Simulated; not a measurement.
# La2Co2O3Se2, PBE: a self-consistent calculation at fixed positions

Program: an electronic-structure code (development build), plane waves with its own PAW datasets. The cell is strained, with displaced atoms. It was generated, and needn't be a real material.

## Input

Lengths are in Å, energies in eV and positions fractional. Keys for the starting density, mixing and convergence are left out.

```yaml
crystal:
  lattice:
    - [-0.033005, 4.231565, 0.067255]
    - [4.031986, -0.033005, 0.007968]
    - [1.981454, 1.947035, -9.627256]
  atoms:
    - { symbol: La, position: [0.682288, 0.670334, 0.63718] }
    - { symbol: La, position: [0.275342, 0.357876, 0.359024] }
    - { symbol: Co, position: [0.033081, 0.526162, 0.009852] }
    - { symbol: Co, position: [0.481598, 0.970436, 0.004561] }
    - { symbol: O, position: [0.222846, 0.718509, 0.500753] }
    - { symbol: O, position: [0.746506, 0.22154, 0.497956] }
    - { symbol: O, position: [0.526935, 0.530032, 0.995458] }
    - { symbol: Se, position: [0.051575, 0.153466, 0.800899] }
    - { symbol: Se, position: [0.877649, 0.902543, 0.196348] }
kpoints:
  mp_grid: { grid: [4, 5, 2], shift: [0.0, 0.5, 0.0] }
magnetization:
  spin_polarized: false
scf:
  occupations: { method: fermi_dirac }
  lower_state_search: "off"
hamiltonian:
  pseudopotentials: { kind: paw }
  xc: pbe
basis:
  ecutwfc: 420
```

## Result

- Free energy: -35400.0819 eV per cell, -3933.3424 eV per atom (its zero depends on the PAW datasets)
- Energy extrapolated to zero smearing: -35399.9057 eV per cell
- Valence electrons: 106
- k-points at the start of the run: 22
- Spin: not polarised

Electrons near each atom are the smooth valence density's integral over a sphere (radii in Å: La 1.40, Co 1.39, O 0.95, Se 1.40). The spheres may overlap, only waves up to 11 Å⁻¹ are summed, and the values aren't ionic charges.

| Atom | Electrons |
|---|---|
| La 1 | 8.20 |
| La 2 | 8.24 |
| Co 3 | 16.30 |
| Co 4 | 16.59 |
| O 5 | 5.67 |
| O 6 | 5.64 |
| O 7 | 5.59 |
| Se 8 | 14.94 |
| Se 9 | 14.98 |

Long-wave Fourier components of the smooth valence density, as its integral over the cell times exp(-iG·r), in electrons:

| h k l | d, Å | Re | Im |
|---|---|---|---|
| 0 0 1 | 9.661 | 24.2 | -1.41 |
| 0 0 2 | 4.831 | 22.0 | -2.71 |
| 1 0 0 | 4.159 | 13.6 | 0.72 |
| 1 0 1 | 4.105 | 6.34 | -0.83 |
| 0 1 0 | 3.950 | 5.93 | 3.27 |
| 0 1 1 | 3.943 | 14.3 | 2.67 |
| 1 0 -1 | 3.588 | -1.14 | -3.02 |
| 1 0 2 | 3.485 | -3.36 | -5.02 |
| 0 1 -1 | 3.424 | -5.30 | 6.23 |
| 0 1 2 | 3.411 | 1.84 | 6.05 |
| 0 0 3 | 3.220 | 9.45 | -3.48 |
| 1 -1 0 | 2.942 | -2.94 | 12.1 |
| 1 0 -2 | 2.899 | -30.7 | -7.17 |
| 1 1 1 | 2.895 | 1.21 | -0.49 |

This state isn't known to be the ground state.
